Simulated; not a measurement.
# Ba4Sb4Cd2, PBE: a self-consistent calculation at fixed positions

Program: an electronic-structure code (development build), plane waves with its own PAW datasets. The cell is a known structure type with other elements put in, then strained and with its atoms displaced. It was generated, and needn't be a real material.

## Input

Lengths are in Å, energies in eV and positions fractional. Keys for the starting density, mixing and convergence are left out.

```yaml
crystal:
  lattice:
    - [-0.014345, -0.044329, 7.245447]
    - [7.352753, -3.824115, 3.631063]
    - [7.333042, 3.757191, -3.660193]
  atoms:
    - { symbol: Ba, position: [0.286425, 0.079803, 0.641588] }
    - { symbol: Ba, position: [0.670838, 0.940994, 0.340023] }
    - { symbol: Ba, position: [0.203392, 0.633853, 0.07248] }
    - { symbol: Ba, position: [0.836305, 0.285361, 0.965981] }
    - { symbol: Sb, position: [0.304933, 0.820956, 0.41825] }
    - { symbol: Sb, position: [0.72447, 0.173792, 0.62042] }
    - { symbol: Sb, position: [0.199335, 0.392553, 0.809316] }
    - { symbol: Sb, position: [0.796766, 0.588042, 0.19724] }
    - { symbol: Cd, position: [0.282096, 0.488026, 0.513191] }
    - { symbol: Cd, position: [0.756125, 0.486361, 0.534256] }
kpoints:
  mp_grid: { grid: [4, 3, 3], shift: [0.5, 0.0, 0.0] }
magnetization:
  spin_polarized: false
scf:
  occupations: { method: fermi_dirac }
  lower_state_search: "off"
hamiltonian:
  pseudopotentials: { kind: paw }
  xc: pbe
basis:
  ecutwfc: 420
```

## Result

- Free energy: -66253.1072 eV per cell, -6625.3107 eV per atom (its zero depends on the PAW datasets)
- Energy extrapolated to zero smearing: -66253.1018 eV per cell
- Valence electrons: 140
- k-points at the start of the run: 18
- Spin: not polarised

Electrons near each atom are the smooth valence density's integral over a sphere (radii in Å: Ba 1.40, Sb 1.40, Cd 1.40). The spheres may overlap, only waves up to 11 Å⁻¹ are summed, and the values aren't ionic charges.

| Atom | Electrons |
|---|---|
| Ba 1 | 7.34 |
| Ba 2 | 7.33 |
| Ba 3 | 7.32 |
| Ba 4 | 7.34 |
| Sb 5 | 13.17 |
| Sb 6 | 13.20 |
| Sb 7 | 13.19 |
| Sb 8 | 13.10 |
| Cd 9 | 18.80 |
| Cd 10 | 18.86 |

Long-wave Fourier components of the smooth valence density, as its integral over the cell times exp(-iG·r), in electrons:

| h k l | d, Å | Re | Im |
|---|---|---|---|
| 0 1 1 | 7.343 | 43.5 | -3.00 |
| 0 1 0 | 6.730 | -39.2 | -6.74 |
| 0 0 1 | 6.680 | -42.7 | 5.56 |
| 1 0 -1 | 6.508 | 6.92 | -0.55 |
| 1 1 0 | 6.487 | 0.60 | -2.78 |
| 1 1 -1 | 5.255 | -1.02 | 0.94 |
| 1 0 0 | 5.191 | -0.84 | -0.31 |
| 1 2 0 | 4.280 | 20.1 | -2.45 |
| 1 0 -2 | 4.266 | -27.7 | -4.28 |
| 1 -1 -1 | 4.257 | 19.3 | 1.24 |
| 1 1 1 | 4.221 | -21.9 | 4.97 |
| 0 2 1 | 4.122 | -32.6 | -7.49 |
| 0 1 2 | 4.088 | -29.2 | 10.4 |
| 1 -1 -2 | 4.064 | 5.53 | 1.12 |

This state isn't known to be the ground state.
